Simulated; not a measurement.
# TbB2Ru3, BLYP: a self-consistent calculation at fixed positions

Program: an electronic-structure code (development build), plane waves with its own PAW datasets. The cell is a known structure type with other elements put in, then strained and with its atoms displaced. It was generated, and needn't be a real material.

## Input

Lengths are in Å, energies in eV and positions fractional. Keys for the starting density, mixing and convergence are left out.

```yaml
crystal:
  lattice:
    - [2.838975, 4.909046, -0.001821]
    - [-2.840901, 4.910158, 0.006474]
    - [-0.004567, 0.001479, 3.110677]
  atoms:
    - { symbol: Tb, position: [0.999335, 0.997762, 0.981312] }
    - { symbol: B, position: [0.338517, 0.322848, 0.995882] }
    - { symbol: B, position: [0.672877, 0.650749, 0.998649] }
    - { symbol: Ru, position: [0.497429, 0.499856, 0.510621] }
    - { symbol: Ru, position: [0.513515, 0.00024, 0.486018] }
    - { symbol: Ru, position: [0.009608, 0.500022, 0.497571] }
kpoints:
  mp_grid: { grid: [4, 4, 6], shift: [0.0, 0.0, 0.5] }
magnetization:
  spin_polarized: false
scf:
  occupations: { method: fermi_dirac }
  lower_state_search: "off"
hamiltonian:
  pseudopotentials: { kind: paw }
  xc: blyp
basis:
  ecutwfc: 420
```

## Result

- Free energy: -27952.6607 eV per cell, -4658.7768 eV per atom (its zero depends on the PAW datasets)
- Energy extrapolated to zero smearing: -27952.3040 eV per cell
- Valence electrons: 73
- k-points at the start of the run: 48
- Spin: not polarised

Electrons near each atom are the smooth valence density's integral over a sphere (radii in Å: Tb 1.40, B 1.15, Ru 1.40). The spheres may overlap, only waves up to 11 Å⁻¹ are summed, and the values aren't ionic charges.

| Atom | Electrons |
|---|---|
| Tb 1 | 16.89 |
| B 2 | 2.99 |
| B 3 | 2.90 |
| Ru 4 | 15.30 |
| Ru 5 | 15.27 |
| Ru 6 | 15.29 |

Long-wave Fourier components of the smooth valence density, as its integral over the cell times exp(-iG·r), in electrons:

| h k l | d, Å | Re | Im |
|---|---|---|---|
| 0 1 0 | 4.917 | -0.06 | -0.01 |
| 1 0 0 | 4.916 | 0.03 | 0.25 |
| 1 1 0 | 4.910 | 0.12 | 2.34 |
| 0 0 1 | 3.111 | -15.0 | 1.10 |
| 1 -1 0 | 2.840 | 4.35 | 1.04 |
| 1 2 0 | 2.836 | 4.31 | 0.81 |
| 2 1 0 | 2.835 | 4.26 | -0.45 |
| 0 1 1 | 2.632 | 17.7 | 0.08 |
| 1 0 -1 | 2.631 | 17.6 | -1.24 |
| 1 1 1 | 2.629 | 17.7 | 1.40 |
| 1 1 -1 | 2.627 | 17.6 | -3.90 |
| 1 0 1 | 2.626 | 17.7 | 1.26 |
| 0 1 -1 | 2.625 | 17.6 | 0.05 |
| 0 2 0 | 2.459 | 32.2 | 0.11 |

A later search on this cell and these settings reached a state 2.4 meV per atom lower, so the state above isn't the ground state.
